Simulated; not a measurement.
# Zr2N2Br2, r2SCAN: a self-consistent calculation at fixed positions

Program: an electronic-structure code (development build), plane waves with its own PAW datasets. The cell is a known structure type with other elements put in, at an estimated volume. It was generated, and needn't be a real material.

## Input

Lengths are in Å, energies in eV and positions fractional. Keys for the starting density, mixing and convergence are left out.

```yaml
crystal:
  lattice:
    - [4.029858, 0.0, 0.0]
    - [0.0, 3.436719, 0.0]
    - [0.0, 0.0, 8.550236]
  atoms:
    - { symbol: Zr, position: [0.0, 0.5, 0.08] }
    - { symbol: Zr, position: [0.5, 0.0, 0.92] }
    - { symbol: "N", position: [0.0, 0.0, 0.95] }
    - { symbol: "N", position: [0.5, 0.5, 0.05] }
    - { symbol: Br, position: [0.0, 0.0, 0.33] }
    - { symbol: Br, position: [0.5, 0.5, 0.67] }
kpoints:
  mp_grid: { grid: [5, 5, 2], shift: [0.5, 0.0, 0.5] }
magnetization:
  spin_polarized: false
scf:
  occupations: { method: gaussian, width: 0.1469 }
  lower_state_search: "off"
hamiltonian:
  pseudopotentials: { kind: paw }
  xc: r2scan
basis:
  ecutwfc: 500
```

## Result

- Free energy: -14754.9958 eV per cell, -2459.1660 eV per atom (its zero depends on the PAW datasets)
- Energy extrapolated to zero smearing: -14754.9958 eV per cell
- Valence electrons: 48
- k-points at the start of the run: 9
- Spin: not polarised

Electrons near each atom are the smooth valence density's integral over a sphere (radii in Å: Zr 1.40, N 1.02, Br 1.40). The spheres may overlap, only waves up to 11 Å⁻¹ are summed, and the values aren't ionic charges.

| Atom | Electrons |
|---|---|
| Zr 1 | 10.75 |
| Zr 2 | 10.75 |
| N 3 | 5.27 |
| N 4 | 5.27 |
| Br 5 | 6.15 |
| Br 6 | 6.15 |

Long-wave Fourier components of the smooth valence density, as its integral over the cell times exp(-iG·r), in electrons:

| h k l | d, Å | Re | Im |
|---|---|---|---|
| 0 0 1 | 8.550 | 21.8 | 0.00 |
| 0 0 2 | 4.275 | 10.6 | 0.00 |
| 1 0 1 | 3.645 | 0.00 | -11.1 |
| 1 0 -1 | 3.645 | 0.00 | 11.1 |
| 0 1 1 | 3.189 | 0.00 | 2.63 |
| 0 1 -1 | 3.189 | 0.00 | -2.63 |
| 1 0 2 | 2.932 | 0.00 | -1.12 |
| 1 0 -2 | 2.932 | 0.00 | 1.12 |
| 0 0 3 | 2.850 | 10.1 | 0.00 |
| 0 1 2 | 2.679 | 0.00 | 16.2 |
| 0 1 -2 | 2.679 | 0.00 | -16.2 |
| 1 1 0 | 2.615 | 0.62 | 0.00 |
| 1 -1 0 | 2.615 | 0.62 | 0.00 |
| 1 1 1 | 2.501 | -4.25 | 0.00 |

This state isn't known to be the ground state.
